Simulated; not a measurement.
# Mo2Sn2B2, revPBE: a self-consistent calculation at fixed positions

Program: an electronic-structure code (development build), plane waves with its own PAW datasets. The cell is a known structure type with other elements put in, then strained and with its atoms displaced. It was generated, and needn't be a real material.

## Input

Lengths are in Å, energies in eV and positions fractional. Keys for the starting density, mixing and convergence are left out.

```yaml
crystal:
  lattice:
    - [3.457872, -0.001566, -0.009712]
    - [1.732345, -7.518389, -0.006266]
    - [0.009393, -0.000627, -3.352839]
  atoms:
    - { symbol: Mo, position: [0.348513, 0.178891, 0.767358] }
    - { symbol: Mo, position: [0.602295, 0.802944, 0.336532] }
    - { symbol: Sn, position: [0.198802, 0.605476, 0.716672] }
    - { symbol: Sn, position: [0.847035, 0.375797, 0.133035] }
    - { symbol: B, position: [0.864876, 0.082268, 0.19995] }
    - { symbol: B, position: [0.053036, 0.950521, 0.76856] }
kpoints:
  mp_grid: { grid: [5, 3, 5], shift: [0.5, 0.0, 0.5] }
magnetization:
  spin_polarized: false
scf:
  occupations: { method: gaussian, width: 0.1264 }
  lower_state_search: "off"
hamiltonian:
  pseudopotentials: { kind: paw }
  xc: revpbe
basis:
  ecutwfc: 420
```

## Result

- Free energy: -22292.0897 eV per cell, -3715.3483 eV per atom (its zero depends on the PAW datasets)
- Energy extrapolated to zero smearing: -22292.0731 eV per cell
- Valence electrons: 62
- k-points at the start of the run: 38
- Spin: not polarised

Electrons near each atom are the smooth valence density's integral over a sphere (radii in Å: Mo 1.40, Sn 1.40, B 1.15). The spheres may overlap, only waves up to 11 Å⁻¹ are summed, and the values aren't ionic charges.

| Atom | Electrons |
|---|---|
| Mo 1 | 12.93 |
| Mo 2 | 12.62 |
| Sn 3 | 12.59 |
| Sn 4 | 12.75 |
| B 5 | 2.90 |
| B 6 | 2.82 |

Long-wave Fourier components of the smooth valence density, as its integral over the cell times exp(-iG·r), in electrons:

| h k l | d, Å | Re | Im |
|---|---|---|---|
| 0 1 0 | 7.518 | -4.53 | -1.05 |
| 0 2 0 | 3.759 | -8.50 | -1.78 |
| 1 1 0 | 3.370 | -8.16 | -3.31 |
| 1 0 0 | 3.369 | -1.42 | -2.38 |
| 0 0 1 | 3.353 | 1.30 | 3.43 |
| 0 1 1 | 3.062 | 0.04 | -10.6 |
| 0 1 -1 | 3.062 | -6.01 | -9.25 |
| 1 2 0 | 2.847 | -10.6 | 0.49 |
| 1 -1 0 | 2.845 | -7.05 | 3.94 |
| 0 3 0 | 2.506 | -3.07 | -0.80 |
| 0 2 1 | 2.502 | 20.3 | 5.43 |
| 0 2 -1 | 2.502 | -16.2 | 1.07 |
| 1 1 1 | 2.384 | -11.6 | -3.91 |
| 1 0 1 | 2.383 | 22.9 | 2.81 |

This state isn't known to be the ground state.
